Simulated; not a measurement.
# Nb2Au2O6, PBE +U: a self-consistent calculation at fixed positions

Program: an electronic-structure code (development build), plane waves with its own PAW datasets. The cell is a known structure type with other elements put in, at an estimated volume. It was generated, and needn't be a real material.

## Input

Lengths are in Å, energies in eV and positions fractional. Keys for the starting density, mixing and convergence are left out.

```yaml
crystal:
  lattice:
    - [5.30081668, 0.0, 0.0]
    - [-2.65040834, 4.59064392, 0.0]
    - [0.0, -3.06042566, 4.91222534]
  atoms:
    - { symbol: Nb, position: [0.3602, 0.7204, 0.0806], spin: 1.0 }
    - { symbol: Nb, position: [0.6398, 0.2796, 0.9194], spin: -1.0 }
    - { symbol: Au, position: [0.1478, 0.2956, 0.4434] }
    - { symbol: Au, position: [0.8522, 0.7044, 0.5566] }
    - { symbol: O, position: [0.5626, 0.5144, 0.7278] }
    - { symbol: O, position: [0.2134, 0.776, 0.7278] }
    - { symbol: O, position: [0.9518, 0.1652, 0.7278] }
    - { symbol: O, position: [0.4374, 0.4856, 0.2722] }
    - { symbol: O, position: [0.7866, 0.224, 0.2722] }
    - { symbol: O, position: [0.0482, 0.8348, 0.2722] }
kpoints:
  mp_grid: { grid: [4, 5, 4], shift: [0.0, 0.0, 0.0] }
magnetization:
  spin_polarized: true
  magnetic_field: -5.41
scf:
  occupations: { method: tetrahedron }
hamiltonian:
  pseudopotentials: { kind: paw }
  xc: pbe
  hubbard:
    projectors: all-electron-ortho-atomic
    sites: [{ species: Nb, l: d, u_eff: 1.95 }]
basis:
  ecutwfc: 420
```

## Result

- Free energy: -38793.4761 eV per cell, -3879.3476 eV per atom (its zero depends on the PAW datasets)
- Valence electrons: 100
- k-points at the start of the run: 42
- Spin: collinear
- Total spin moment of the cell: about 0.0 μB

Electrons near each atom are the smooth valence density's integral over a sphere (radii in Å: Nb 1.40, Au 1.40, O 0.95). The spheres may overlap, only waves up to 11 Å⁻¹ are summed, and the values aren't ionic charges. The spin moments are the program's own, from other spheres that don't overlap.

| Atom | Electrons | Spin moment, μB |
|---|---|---|
| Nb 1 | 11.20 | 0.69 |
| Nb 2 | 11.20 | -0.69 |
| Au 3 | 18.66 | -0.04 |
| Au 4 | 18.66 | 0.04 |
| O 5 | 5.74 | 0.03 |
| O 6 | 5.74 | 0.03 |
| O 7 | 5.74 | 0.03 |
| O 8 | 5.74 | -0.03 |
| O 9 | 5.74 | -0.03 |
| O 10 | 5.74 | -0.03 |

Long-wave Fourier components of the smooth valence density, as its integral over the cell times exp(-iG·r), in electrons:

| h k l | d, Å | Re | Im |
|---|---|---|---|
| 0 0 1 | 4.912 | -16.4 | 0.00 |
| 0 1 -1 | 4.383 | 8.77 | 0.00 |
| 1 0 0 | 4.383 | 8.77 | 0.00 |
| 1 -1 0 | 4.383 | 8.76 | 0.00 |
| 0 1 0 | 3.896 | -14.3 | 0.00 |
| 1 0 -1 | 3.896 | -14.3 | 0.00 |
| 1 -1 1 | 3.896 | -14.3 | 0.00 |
| 0 1 -2 | 2.873 | -28.6 | 0.00 |
| 1 0 1 | 2.873 | -28.6 | 0.00 |
| 1 -1 -1 | 2.873 | -28.6 | 0.00 |
| 1 1 -1 | 2.650 | 20.7 | 0.00 |
| 1 -2 1 | 2.650 | 20.7 | 0.00 |
| 2 -1 0 | 2.650 | 20.7 | 0.00 |
| 0 1 1 | 2.480 | 0.81 | 0.00 |

This state isn't known to be the ground state.
